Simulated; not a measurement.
# Ni4Zn, r2SCAN: a self-consistent calculation at fixed positions

Program: an electronic-structure code (development build), plane waves with its own PAW datasets. The cell is a crystal's, with a point defect. It was generated, and needn't be a real material.

## Input

Lengths are in Å, energies in eV and positions fractional. Keys for the starting density, mixing and convergence are left out.

```yaml
crystal:
  lattice:
    - [-0.004577, 3.458323, 3.463291]
    - [3.453095, 0.000981, 3.457734]
    - [3.45296, 3.452631, 0.001116]
  atoms:
    - { symbol: Ni, position: [0.603814, 0.615861, 0.625127] }
    - { symbol: Ni, position: [0.132466, 0.562218, 0.646268] }
    - { symbol: Ni, position: [0.598696, 0.679922, 0.109523] }
    - { symbol: Ni, position: [0.634703, 0.135701, 0.631677] }
    - { symbol: Zn, position: [0.019306, 0.071071, 0.917006] }
kpoints:
  mp_grid: { grid: [5, 5, 5], shift: [0.0, 0.0, 0.0] }
magnetization:
  spin_polarized: false
scf:
  occupations: { method: tetrahedron }
  lower_state_search: "off"
hamiltonian:
  pseudopotentials: { kind: paw }
  xc: r2scan
basis:
  ecutwfc: 500
```

## Result

- Free energy: -26703.3630 eV per cell, -5340.6726 eV per atom (its zero depends on the PAW datasets)
- Valence electrons: 84
- k-points at the start of the run: 63
- Spin: not polarised

Electrons near each atom are the smooth valence density's integral over a sphere (radii in Å: Ni 1.38, Zn 1.40). The spheres may overlap, only waves up to 11 Å⁻¹ are summed, and the values aren't ionic charges.

| Atom | Electrons |
|---|---|
| Ni 1 | 17.62 |
| Ni 2 | 17.65 |
| Ni 3 | 17.53 |
| Ni 4 | 17.69 |
| Zn 5 | 11.09 |

Long-wave Fourier components of the smooth valence density, as its integral over the cell times exp(-iG·r), in electrons:

| h k l | d, Å | Re | Im |
|---|---|---|---|
| 1 0 0 | 3.998 | -14.8 | 17.0 |
| 1 1 1 | 3.991 | -14.1 | -19.2 |
| 0 1 0 | 3.989 | -13.3 | 14.0 |
| 0 0 1 | 3.989 | -10.2 | 29.1 |
| 1 1 0 | 3.460 | 4.60 | -5.35 |
| 0 1 1 | 3.455 | 18.7 | 0.67 |
| 1 0 1 | 3.455 | 7.53 | 2.99 |
| 2 1 1 | 2.447 | 7.77 | -8.90 |
| 1 0 -1 | 2.446 | 5.96 | -4.92 |
| 1 -1 0 | 2.445 | 6.63 | 14.3 |
| 1 2 1 | 2.443 | 3.99 | -1.76 |
| 0 1 -1 | 2.442 | 3.70 | 6.18 |
| 1 1 2 | 2.442 | 6.58 | -0.68 |
| 2 1 0 | 2.088 | 13.8 | 16.5 |

This state isn't known to be the ground state.
